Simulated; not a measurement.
# Ta2O5, PBE with spin-orbit coupling: a self-consistent calculation at fixed positions

Program: an electronic-structure code (development build), plane waves with its own PAW datasets. The cell is strained, with displaced atoms. It was generated, and needn't be a real material.

## Input

Lengths are in Å, energies in eV and positions fractional. Keys for the starting density, mixing and convergence are left out.

```yaml
crystal:
  lattice:
    - [2.65829167, 2.39389656, 0.01865956]
    - [2.66749573, -2.40413109, 0.02533374]
    - [1.81659711, 0.00431682, -5.5882366]
  atoms:
    - { symbol: Ta, position: [0.21939009, 0.21764183, 0.72900443] }
    - { symbol: Ta, position: [0.78966571, 0.7807053, 0.26631283] }
    - { symbol: O, position: [0.35259503, 0.02869652, 0.06718575] }
    - { symbol: O, position: [0.98050843, 0.64831082, 0.93074815] }
    - { symbol: O, position: [0.77449661, 0.40280776, 0.67286379] }
    - { symbol: O, position: [0.59245501, 0.23499563, 0.32368111] }
    - { symbol: O, position: [0.2008793, 0.80208107, 0.50099926] }
kpoints:
  mp_grid: { grid: [5, 5, 3], shift: [0.0, 0.5, 0.0] }
magnetization:
  noncollinear: true
  spin_orbit: true
scf:
  occupations: { method: gaussian, width: 0.2982 }
hamiltonian:
  pseudopotentials: { kind: paw_fr }
  xc: pbe
basis:
  ecutwfc: 420
```

## Result

- Free energy: -22748.4267 eV per cell, -3249.7752 eV per atom (its zero depends on the PAW datasets)
- Energy extrapolated to zero smearing: -22748.4241 eV per cell
- Valence electrons: 56
- k-points at the start of the run: 38
- Spin: spinor wavefunctions, with every site's spin moment under 0.01 μB

Electrons near each atom are the smooth valence density's integral over a sphere (radii in Å: Ta 1.40, O 0.95). The spheres may overlap, only waves up to 11 Å⁻¹ are summed, and the values aren't ionic charges.

| Atom | Electrons |
|---|---|
| Ta 1 | 11.81 |
| Ta 2 | 11.66 |
| O 3 | 5.72 |
| O 4 | 5.73 |
| O 5 | 5.95 |
| O 6 | 5.90 |
| O 7 | 5.76 |

Long-wave Fourier components of the smooth valence density, as its integral over the cell times exp(-iG·r), in electrons:

| h k l | d, Å | Re | Im |
|---|---|---|---|
| 0 0 1 | 5.603 | -2.78 | 0.01 |
| 0 1 0 | 3.495 | 2.85 | 0.03 |
| 1 0 0 | 3.480 | 3.31 | -0.57 |
| 0 1 1 | 3.284 | 11.3 | -5.08 |
| 1 0 1 | 3.278 | 11.3 | 5.40 |
| 0 0 2 | 2.801 | -6.54 | -0.43 |
| 0 1 -1 | 2.725 | -6.53 | 7.78 |
| 1 0 -1 | 2.713 | -6.73 | -7.70 |
| 1 1 1 | 2.630 | -1.51 | 0.22 |
| 1 1 0 | 2.539 | -7.48 | 0.26 |
| 1 0 2 | 2.445 | -2.04 | -7.47 |
| 0 1 2 | 2.445 | -2.02 | 7.10 |
| 1 -1 0 | 2.399 | -1.96 | -14.9 |
| 1 1 2 | 2.248 | -3.62 | 0.03 |

This state isn't known to be the ground state.
